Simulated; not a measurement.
# F6Tm2, PBE +U: a self-consistent calculation at fixed positions

Program: an electronic-structure code (development build), plane waves with its own PAW datasets. The cell is a known structure type with other elements put in, at an estimated volume. It was generated, and needn't be a real material.

## Input

Lengths are in Å, energies in eV and positions fractional. Keys for the starting density, mixing and convergence are left out.

```yaml
crystal:
  lattice:
    - [4.089765, 0.0, 0.0]
    - [0.0, 8.17953, 0.0]
    - [0.0, 0.0, 4.089765]
  atoms:
    - { symbol: F, position: [0.5, 0.0, 0.0], spin: 0.0 }
    - { symbol: F, position: [0.5, 0.5, 0.0], spin: 0.0 }
    - { symbol: F, position: [0.0, 0.25, 0.0], spin: 0.0 }
    - { symbol: F, position: [0.0, 0.75, 0.0], spin: 0.0 }
    - { symbol: F, position: [0.0, 0.0, 0.5], spin: 0.0 }
    - { symbol: F, position: [0.0, 0.5, 0.5], spin: 0.0 }
    - { symbol: Tm, position: [0.0, 0.0, 0.0], spin: 2.0 }
    - { symbol: Tm, position: [0.0, 0.5, 0.0], spin: -2.0 }
kpoints:
  mp_grid: { grid: [5, 3, 5], shift: [0.0, 0.5, 0.0] }
magnetization:
  spin_polarized: true
scf:
  occupations: { method: fermi_dirac }
hamiltonian:
  pseudopotentials: { kind: paw }
  xc: pbe
  hubbard:
    projectors: all-electron-ortho-atomic
    sites:
      - { species: Tm, l: f, u_eff: 7.21 }
      - { species: F, l: p, u_eff: 0.0 }
    v: [{ species: [Tm, F], l: [f, p], v: 1.3, r_cut: 2.454 }]
basis:
  ecutwfc: 420
```

## Result

- Free energy: -30685.0528 eV per cell, -3835.6316 eV per atom (its zero depends on the PAW datasets)
- Energy extrapolated to zero smearing: -30685.0528 eV per cell
- Valence electrons: 88
- k-points at the start of the run: 38 (the crystal's symmetry wasn't imposed)
- Spin: collinear
- Total spin moment of the cell: about 0.0 μB

Electrons near each atom are the smooth valence density's integral over a sphere (radii in Å: F 0.96, Tm 1.40). The spheres may overlap, only waves up to 11 Å⁻¹ are summed, and the values aren't ionic charges. The spin moments are the program's own, from other spheres that don't overlap.

| Atom | Electrons | Spin moment, μB |
|---|---|---|
| F 1 | 6.80 | 0.01 |
| F 2 | 6.80 | -0.01 |
| F 3 | 6.80 | 0.00 |
| F 4 | 6.80 | 0.00 |
| F 5 | 6.81 | 0.00 |
| F 6 | 6.81 | 0.00 |
| Tm 7 | 21.41 | 1.94 |
| Tm 8 | 21.41 | -1.94 |

Long-wave Fourier components of the smooth valence density, as the integral over the cell of the density times exp(-iG·r), in electrons:

| h k l | d, Å | Re | Im |
|---|---|---|---|
| 0 0 1 | 4.090 | 48.5 | 0.00 |
| 0 2 0 | 4.090 | 48.5 | 0.00 |
| 1 0 0 | 4.090 | 48.5 | 0.00 |
| 0 2 1 | 2.892 | 19.8 | 0.00 |
| 0 2 -1 | 2.892 | 19.8 | 0.00 |
| 1 0 1 | 2.892 | 19.8 | 0.00 |
| 1 0 -1 | 2.892 | 19.8 | 0.00 |
| 1 2 0 | 2.892 | 19.8 | 0.00 |
| 1 -2 0 | 2.892 | 19.8 | 0.00 |
| 1 2 1 | 2.361 | -1.58 | 0.00 |
| 1 2 -1 | 2.361 | -1.58 | 0.00 |
| 1 -2 1 | 2.361 | -1.58 | 0.00 |
| 1 -2 -1 | 2.361 | -1.58 | 0.00 |
| 0 0 2 | 2.045 | 48.4 | 0.00 |

This state isn't known to be the ground state. An open f shell has many self-consistent states, and a run often ends in a higher one.
